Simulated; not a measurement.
# NSiZn, PBE: a self-consistent calculation at fixed positions

Program: an electronic-structure code (development build), plane waves with its own PAW datasets. The cell is a known structure type with other elements put in, then strained and with its atoms displaced. It was generated, and needn't be a real material.

## Input

Lengths are in Å, energies in eV and positions fractional. Keys for the starting density, mixing and convergence are left out.

```yaml
crystal:
  lattice:
    - [0.003686, 2.306116, 2.312793]
    - [2.310835, 0.002173, 2.314305]
    - [2.316303, 2.313097, -0.003295]
  atoms:
    - { symbol: "N", position: [0.225241, 0.27149, 0.261492] }
    - { symbol: Si, position: [0.967533, 0.034626, 0.02308] }
    - { symbol: Zn, position: [0.748325, 0.786397, 0.728447] }
kpoints:
  mp_grid: { grid: [7, 7, 7], shift: [0.5, 0.5, 0.5] }
magnetization:
  spin_polarized: false
scf:
  occupations: { method: fermi_dirac }
  lower_state_search: "off"
hamiltonian:
  pseudopotentials: { kind: paw }
  xc: pbe
basis:
  ecutwfc: 420
```

## Result

- Free energy: -4329.3745 eV per cell, -1443.1248 eV per atom (its zero depends on the PAW datasets)
- Energy extrapolated to zero smearing: -4329.3575 eV per cell
- Valence electrons: 21
- k-points at the start of the run: 172
- Spin: not polarised

Electrons near each atom are the smooth valence density's integral over a sphere (radii in Å: N 1.02, Si 1.40, Zn 1.40). The spheres may overlap, only waves up to 11 Å⁻¹ are summed, and the values aren't ionic charges.

| Atom | Electrons |
|---|---|
| N 1 | 5.06 |
| Si 2 | 5.81 |
| Zn 3 | 13.11 |

Long-wave Fourier components of the smooth valence density, as its integral over the cell times exp(-iG·r), in electrons:

| h k l | d, Å | Re | Im |
|---|---|---|---|
| 0 0 1 | 2.675 | -0.48 | 4.67 |
| 1 1 1 | 2.670 | 0.31 | -4.95 |
| 0 1 0 | 2.667 | 2.14 | 4.51 |
| 1 0 0 | 2.665 | 1.15 | 5.06 |
| 1 1 0 | 2.315 | -9.16 | 1.48 |
| 0 1 1 | 2.312 | -9.27 | 1.04 |
| 1 0 1 | 2.308 | -9.23 | -1.23 |
| 1 1 2 | 1.637 | 6.34 | 0.15 |
| 1 0 -1 | 1.637 | 6.30 | -0.39 |
| 0 1 -1 | 1.636 | 6.01 | -1.91 |
| 1 2 1 | 1.635 | 6.10 | -1.78 |
| 2 1 1 | 1.633 | 6.35 | -0.24 |
| 1 -1 0 | 1.630 | 6.16 | 1.55 |
| 1 1 -1 | 1.397 | 1.33 | 3.16 |

This state isn't known to be the ground state.
